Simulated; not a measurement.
# NiMn3N, PBE: a self-consistent calculation at fixed positions

Program: an electronic-structure code (development build), plane waves with its own PAW datasets. The cell matches entry 1009044 of the Crystallography Open Database, at 1.023 times its volume per atom.

## Input

Lengths are in Å, energies in eV and positions fractional. Keys for the starting density, mixing and convergence are left out.

```yaml
crystal:
  lattice:
    - [3.916124, 0.0, 0.0]
    - [0.0, 3.916124, 0.0]
    - [0.0, 0.0, 3.916124]
  atoms:
    - { symbol: Ni, position: [0.0, 0.0, 0.0] }
    - { symbol: Mn, position: [0.0, 0.5, 0.5] }
    - { symbol: Mn, position: [0.5, 0.0, 0.5] }
    - { symbol: Mn, position: [0.5, 0.5, 0.0] }
    - { symbol: "N", position: [0.5, 0.5, 0.5] }
kpoints:
  mp_grid: { grid: [5, 5, 5], shift: [0.0, 0.0, 0.0] }
magnetization:
  spin_polarized: false
scf:
  occupations: { method: fermi_dirac }
  lower_state_search: "off"
hamiltonian:
  pseudopotentials: { kind: paw }
  xc: pbe
basis:
  ecutwfc: 420
```

## Result

- Free energy: -17919.7154 eV per cell, -3583.9431 eV per atom (its zero depends on the PAW datasets)
- Energy extrapolated to zero smearing: -17919.5594 eV per cell
- Valence electrons: 68
- k-points at the start of the run: 10
- Spin: not polarised

Electrons near each atom are the smooth valence density's integral over a sphere (radii in Å: Ni 1.38, Mn 1.40, N 1.02). The spheres may overlap, only waves up to 11 Å⁻¹ are summed, and the values aren't ionic charges.

| Atom | Electrons |
|---|---|
| Ni 1 | 17.43 |
| Mn 2 | 14.83 |
| Mn 3 | 14.83 |
| Mn 4 | 14.83 |
| N 5 | 5.13 |

Long-wave Fourier components of the smooth valence density, as its integral over the cell times exp(-iG·r), in electrons:

| h k l | d, Å | Re | Im |
|---|---|---|---|
| 0 0 1 | 3.916 | -0.64 | 0.00 |
| 0 1 0 | 3.916 | -0.64 | 0.00 |
| 1 0 0 | 3.916 | -0.64 | 0.00 |
| 0 1 1 | 2.769 | 6.25 | 0.00 |
| 0 1 -1 | 2.769 | 6.25 | 0.00 |
| 1 0 1 | 2.769 | 6.25 | 0.00 |
| 1 0 -1 | 2.769 | 6.25 | 0.00 |
| 1 1 0 | 2.769 | 6.25 | 0.00 |
| 1 -1 0 | 2.769 | 6.25 | 0.00 |
| 1 1 1 | 2.261 | 34.1 | 0.00 |
| 1 1 -1 | 2.261 | 34.1 | 0.00 |
| 1 -1 1 | 2.261 | 34.1 | 0.00 |
| 1 -1 -1 | 2.261 | 34.1 | 0.00 |
| 0 0 2 | 1.958 | 34.1 | 0.00 |

This state isn't known to be the ground state.
